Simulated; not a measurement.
# F6CrCs2, a composed functional: a self-consistent calculation at fixed positions

Program: an electronic-structure code (development build), plane waves with its own PAW datasets. The cell is strained, with displaced atoms. It was generated, and needn't be a real material.

## Input

Lengths are in Å, energies in eV and positions fractional. Keys for the starting density, mixing and convergence are left out.

```yaml
crystal:
  lattice:
    - [0.250343, 4.887133, 4.730098]
    - [4.678909, 0.418811, 4.56163]
    - [4.76207, 4.801826, 0.33565]
  atoms:
    - { symbol: F, position: [0.811834, 0.19293, 0.184639] }
    - { symbol: F, position: [0.195192, 0.807849, 0.191602] }
    - { symbol: F, position: [0.189249, 0.796514, 0.817137] }
    - { symbol: F, position: [0.797547, 0.195306, 0.808958] }
    - { symbol: F, position: [0.188829, 0.195283, 0.812325] }
    - { symbol: F, position: [0.80548, 0.810858, 0.190971] }
    - { symbol: Cr, position: [0.997011, 0.003078, 0.001746] }
    - { symbol: Cs, position: [0.253885, 0.249533, 0.2508] }
    - { symbol: Cs, position: [0.750397, 0.749654, 0.751763] }
kpoints:
  mp_grid: { grid: [4, 4, 4], shift: [0.0, 0.0, 0.5] }
magnetization:
  spin_polarized: false
scf:
  occupations: { method: methfessel_paxton, width: 0.0179 }
  lower_state_search: "off"
hamiltonian:
  pseudopotentials: { kind: paw }
  xc: { exchange: { slater: 0.86, rpbe: 0.14 }, correlation: lyp }
basis:
  ecutwfc: 420
```

## Result

- Free energy: -18992.1322 eV per cell, -2110.2369 eV per atom (its zero depends on the PAW datasets)
- Energy extrapolated to zero smearing: -18992.1325 eV per cell
- Valence electrons: 74
- k-points at the start of the run: 32
- Spin: not polarised

Electrons near each atom are the smooth valence density's integral over a sphere (radii in Å: F 0.96, Cr 1.40, Cs 1.40). The spheres may overlap, only waves up to 11 Å⁻¹ are summed, and the values aren't ionic charges.

| Atom | Electrons |
|---|---|
| F 1 | 6.73 |
| F 2 | 6.69 |
| F 3 | 6.69 |
| F 4 | 6.68 |
| F 5 | 6.72 |
| F 6 | 6.72 |
| Cr 7 | 16.53 |
| Cs 8 | 6.64 |
| Cs 9 | 6.64 |

Long-wave Fourier components of the smooth valence density, as its integral over the cell times exp(-iG·r), in electrons:

| h k l | d, Å | Re | Im |
|---|---|---|---|
| 1 1 1 | 5.658 | 25.6 | 0.01 |
| 1 0 0 | 5.269 | 25.3 | 0.36 |
| 0 0 1 | 5.128 | 26.4 | -0.18 |
| 0 1 0 | 5.013 | 24.8 | -0.20 |
| 1 0 1 | 4.605 | 16.1 | 0.09 |
| 0 1 1 | 4.585 | 16.6 | -1.06 |
| 1 1 0 | 4.456 | 16.5 | 0.66 |
| 2 1 1 | 3.391 | 10.9 | -0.29 |
| 1 1 2 | 3.368 | 11.6 | -0.91 |
| 1 2 1 | 3.246 | 10.5 | -0.63 |
| 1 0 -1 | 3.147 | 11.1 | 0.27 |
| 1 -1 0 | 3.142 | 9.86 | 0.69 |
| 0 1 -1 | 3.042 | 9.93 | 0.56 |
| 2 1 2 | 2.924 | 7.27 | -0.27 |

This state isn't known to be the ground state.
